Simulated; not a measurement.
# I6PdCs2, r2SCAN: a self-consistent calculation at fixed positions

Program: an electronic-structure code (development build), plane waves with its own PAW datasets. The cell is a known structure type with other elements put in, at an estimated volume. It was generated, and needn't be a real material.

## Input

Lengths are in Å, energies in eV and positions fractional. Keys for the starting density, mixing and convergence are left out.

```yaml
crystal:
  lattice:
    - [0.0, 5.716941, 5.716941]
    - [5.716941, 0.0, 5.716941]
    - [5.716941, 5.716941, 0.0]
  atoms:
    - { symbol: I, position: [0.762, 0.238, 0.238] }
    - { symbol: I, position: [0.238, 0.762, 0.238] }
    - { symbol: I, position: [0.238, 0.762, 0.762] }
    - { symbol: I, position: [0.762, 0.238, 0.762] }
    - { symbol: I, position: [0.238, 0.238, 0.762] }
    - { symbol: I, position: [0.762, 0.762, 0.238] }
    - { symbol: Pd, position: [0.0, 0.0, 0.0] }
    - { symbol: Cs, position: [0.25, 0.25, 0.25] }
    - { symbol: Cs, position: [0.75, 0.75, 0.75] }
kpoints:
  mp_grid: { grid: [3, 3, 3], shift: [0.0, 0.0, 0.0] }
magnetization:
  spin_polarized: false
scf:
  occupations: { method: methfessel_paxton, width: 0.0312 }
  lower_state_search: "off"
hamiltonian:
  pseudopotentials: { kind: paw }
  xc: r2scan
basis:
  ecutwfc: 500
```

## Result

- Free energy: -63534.1758 eV per cell, -7059.3529 eV per atom (its zero depends on the PAW datasets)
- Energy extrapolated to zero smearing: -63534.1758 eV per cell
- Valence electrons: 138
- k-points at the start of the run: 4
- Spin: not polarised

Electrons near each atom are the smooth valence density's integral over a sphere (radii in Å: I 1.40, Pd 1.40, Cs 1.40). The spheres may overlap, only waves up to 11 Å⁻¹ are summed, and the values aren't ionic charges.

| Atom | Electrons |
|---|---|
| I 1 | 15.07 |
| I 2 | 15.07 |
| I 3 | 15.07 |
| I 4 | 15.07 |
| I 5 | 15.07 |
| I 6 | 15.07 |
| Pd 7 | 17.22 |
| Cs 8 | 6.67 |
| Cs 9 | 6.67 |

Long-wave Fourier components of the smooth valence density, as its integral over the cell times exp(-iG·r), in electrons:

| h k l | d, Å | Re | Im |
|---|---|---|---|
| 0 0 1 | 6.601 | 23.0 | 0.00 |
| 0 1 0 | 6.601 | 23.0 | 0.00 |
| 1 0 0 | 6.601 | 23.0 | 0.00 |
| 1 1 1 | 6.601 | 23.0 | 0.00 |
| 0 1 1 | 5.717 | 32.1 | 0.00 |
| 1 0 1 | 5.717 | 32.1 | 0.00 |
| 1 1 0 | 5.717 | 32.1 | 0.00 |
| 0 1 -1 | 4.043 | -1.37 | 0.00 |
| 1 0 -1 | 4.043 | -1.37 | 0.00 |
| 1 1 2 | 4.043 | -1.37 | 0.00 |
| 1 2 1 | 4.043 | -1.37 | 0.00 |
| 1 -1 0 | 4.043 | -1.37 | 0.00 |
| 2 1 1 | 4.043 | -1.37 | 0.00 |
| 0 1 2 | 3.447 | 11.1 | 0.00 |

This state isn't known to be the ground state.
